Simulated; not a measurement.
# IrRb2F6, LDA: a self-consistent calculation at fixed positions

Program: an electronic-structure code (development build), plane waves with its own PAW datasets. The cell is strained, with displaced atoms. It was generated, and needn't be a real material.

## Input

Lengths are in Å, energies in eV and positions fractional. Keys for the starting density, mixing and convergence are left out.

```yaml
crystal:
  lattice:
    - [2.82609, 5.002426, 0.021133]
    - [-2.955097, 5.076908, -0.031685]
    - [0.0424, -0.00489, 4.7834]
  atoms:
    - { symbol: Ir, position: [0.982615, 0.982428, 0.498387] }
    - { symbol: Rb, position: [0.656689, 0.649972, 0.204227] }
    - { symbol: Rb, position: [0.355467, 0.333883, 0.775542] }
    - { symbol: F, position: [0.170282, 0.147457, 0.281352] }
    - { symbol: F, position: [0.681094, 0.148528, 0.25734] }
    - { symbol: F, position: [0.12685, 0.682292, 0.310202] }
    - { symbol: F, position: [0.273538, 0.859426, 0.716801] }
    - { symbol: F, position: [0.838382, 0.841221, 0.641741] }
    - { symbol: F, position: [0.846855, 0.302213, 0.69835] }
kpoints:
  mp_grid: { grid: [4, 4, 4], shift: [0.5, 0.0, 0.5] }
magnetization:
  spin_polarized: false
scf:
  occupations: { method: fermi_dirac, width: 0.0146 }
  lower_state_search: "off"
hamiltonian:
  pseudopotentials: { kind: paw }
  xc: lda
basis:
  ecutwfc: 420
```

## Result

- Free energy: -22766.8749 eV per cell, -2529.6528 eV per atom (its zero depends on the PAW datasets)
- Energy extrapolated to zero smearing: -22766.8681 eV per cell
- Valence electrons: 77
- k-points at the start of the run: 32
- Spin: not polarised

Electrons near each atom are the smooth valence density's integral over a sphere (radii in Å: Ir 1.40, Rb 1.40, F 0.96). The spheres may overlap, only waves up to 11 Å⁻¹ are summed, and the values aren't ionic charges.

| Atom | Electrons |
|---|---|
| Ir 1 | 18.50 |
| Rb 2 | 7.45 |
| Rb 3 | 7.46 |
| F 4 | 6.67 |
| F 5 | 6.73 |
| F 6 | 6.86 |
| F 7 | 6.80 |
| F 8 | 7.09 |
| F 9 | 6.76 |

Long-wave Fourier components of the smooth valence density, as its integral over the cell times exp(-iG·r), in electrons:

| h k l | d, Å | Re | Im |
|---|---|---|---|
| 0 1 0 | 5.070 | 16.9 | 0.77 |
| 1 1 0 | 5.038 | 16.7 | 4.40 |
| 1 0 0 | 4.959 | 16.8 | 1.65 |
| 0 0 1 | 4.783 | -21.7 | -1.42 |
| 0 1 -1 | 3.508 | -15.1 | -3.62 |
| 1 1 -1 | 3.472 | -12.9 | -7.64 |
| 1 0 1 | 3.468 | -15.5 | -1.68 |
| 1 1 1 | 3.466 | -11.6 | -2.53 |
| 0 1 1 | 3.450 | -13.4 | -4.02 |
| 1 0 -1 | 3.418 | -18.0 | -1.87 |
| 1 2 0 | 2.937 | 6.59 | 2.22 |
| 1 -1 0 | 2.889 | 7.85 | -3.39 |
| 2 1 0 | 2.872 | 6.34 | 2.67 |
| 0 2 0 | 2.535 | -7.51 | 0.70 |

This state isn't known to be the ground state.
